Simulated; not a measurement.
# In8O12, PBE: a self-consistent calculation at fixed positions

Program: an electronic-structure code (development build), plane waves with its own PAW datasets. The cell is a slab in vacuum. It was generated, and needn't be a real material.

## Input

Lengths are in Å, energies in eV and positions fractional. Keys for the starting density, mixing and convergence are left out.

```yaml
crystal:
  lattice:
    - [5.501782, 0.0, 0.0]
    - [0.101851, -8.110158, 0.0]
    - [0.0, 0.0, 22.57497793]
  atoms:
    - { symbol: In, position: [0.605618, 0.180307, 0.45274343] }
    - { symbol: In, position: [0.140747, 0.597458, 0.58957838] }
    - { symbol: In, position: [0.130153, 0.861485, 0.46387596] }
    - { symbol: In, position: [0.615501, 0.339883, 0.58347514] }
    - { symbol: In, position: [0.073334, 0.365261, 0.46898683] }
    - { symbol: In, position: [0.605827, 0.827999, 0.59370003] }
    - { symbol: In, position: [0.584281, 0.717152, 0.45461284] }
    - { symbol: In, position: [0.14769, 0.128839, 0.57364563] }
    - { symbol: O, position: [0.443796, 0.423076, 0.43539156] }
    - { symbol: O, position: [0.947865, 0.878649, 0.55837812] }
    - { symbol: O, position: [0.819912, 0.315926, 0.39410133] }
    - { symbol: O, position: [0.379684, 0.784984, 0.51872196] }
    - { symbol: O, position: [0.95152, 0.611497, 0.48709102] }
    - { symbol: O, position: [0.438326, 0.067711, 0.60589867] }
    - { symbol: O, position: [0.198396, 0.115785, 0.4865866] }
    - { symbol: O, position: [0.808862, 0.571522, 0.60501456] }
    - { symbol: O, position: [0.265198, 0.824531, 0.39989706] }
    - { symbol: O, position: [0.800822, 0.257057, 0.52780701] }
    - { symbol: O, position: [0.72687, 0.935524, 0.44186429] }
    - { symbol: O, position: [0.238462, 0.372075, 0.55901276] }
kpoints:
  mp_grid: { grid: [3, 3, 1], shift: [0.5, 0.0, 0.0] }
magnetization:
  spin_polarized: false
scf:
  occupations: { method: fermi_dirac }
hamiltonian:
  pseudopotentials: { kind: paw }
  xc: pbe
basis:
  ecutwfc: 420
```

## Result

- Free energy: -51574.6781 eV per cell, -2578.7339 eV per atom (its zero depends on the PAW datasets)
- Energy extrapolated to zero smearing: -51574.5280 eV per cell
- Valence electrons: 176
- k-points at the start of the run: 5
- Spin: not polarised

Electrons near each atom are the smooth valence density's integral over a sphere (radii in Å: In 1.40, O 0.95). The spheres may overlap, only waves up to 11 Å⁻¹ are summed, and the values aren't ionic charges.

| Atom | Electrons |
|---|---|
| In 1 | 11.60 |
| In 2 | 11.77 |
| In 3 | 12.73 |
| In 4 | 12.02 |
| In 5 | 11.61 |
| In 6 | 11.48 |
| In 7 | 11.81 |
| In 8 | 12.14 |
| O 9 | 5.48 |
| O 10 | 5.57 |
| O 11 | 5.42 |
| O 12 | 5.82 |
| O 13 | 5.59 |
| O 14 | 5.71 |
| O 15 | 5.73 |
| O 16 | 5.66 |
| O 17 | 5.78 |
| O 18 | 5.88 |
| O 19 | 5.66 |
| O 20 | 5.75 |

Long-wave Fourier components of the smooth valence density, as its integral over the cell times exp(-iG·r), in electrons:

| h k l | d, Å | Re | Im |
|---|---|---|---|
| 0 0 1 | 22.575 | -159 | 13.8 |
| 0 0 2 | 11.287 | 113 | -20.4 |
| 0 1 0 | 8.110 | 1.76 | -0.92 |
| 0 1 1 | 7.633 | -2.51 | -1.00 |
| 0 1 -1 | 7.633 | -1.80 | 3.59 |
| 0 0 3 | 7.525 | -54.5 | 16.1 |
| 0 1 2 | 6.586 | 2.61 | 1.75 |
| 0 1 -2 | 6.586 | 3.54 | -6.01 |
| 0 0 4 | 5.644 | 1.91 | -2.01 |
| 0 1 3 | 5.516 | -1.10 | -1.60 |
| 0 1 -3 | 5.516 | -6.72 | 7.02 |
| 1 0 0 | 5.501 | -0.77 | -3.50 |
| 1 0 1 | 5.345 | 0.73 | 4.01 |
| 1 0 -1 | 5.345 | -2.23 | 4.36 |

This state isn't known to be the ground state.
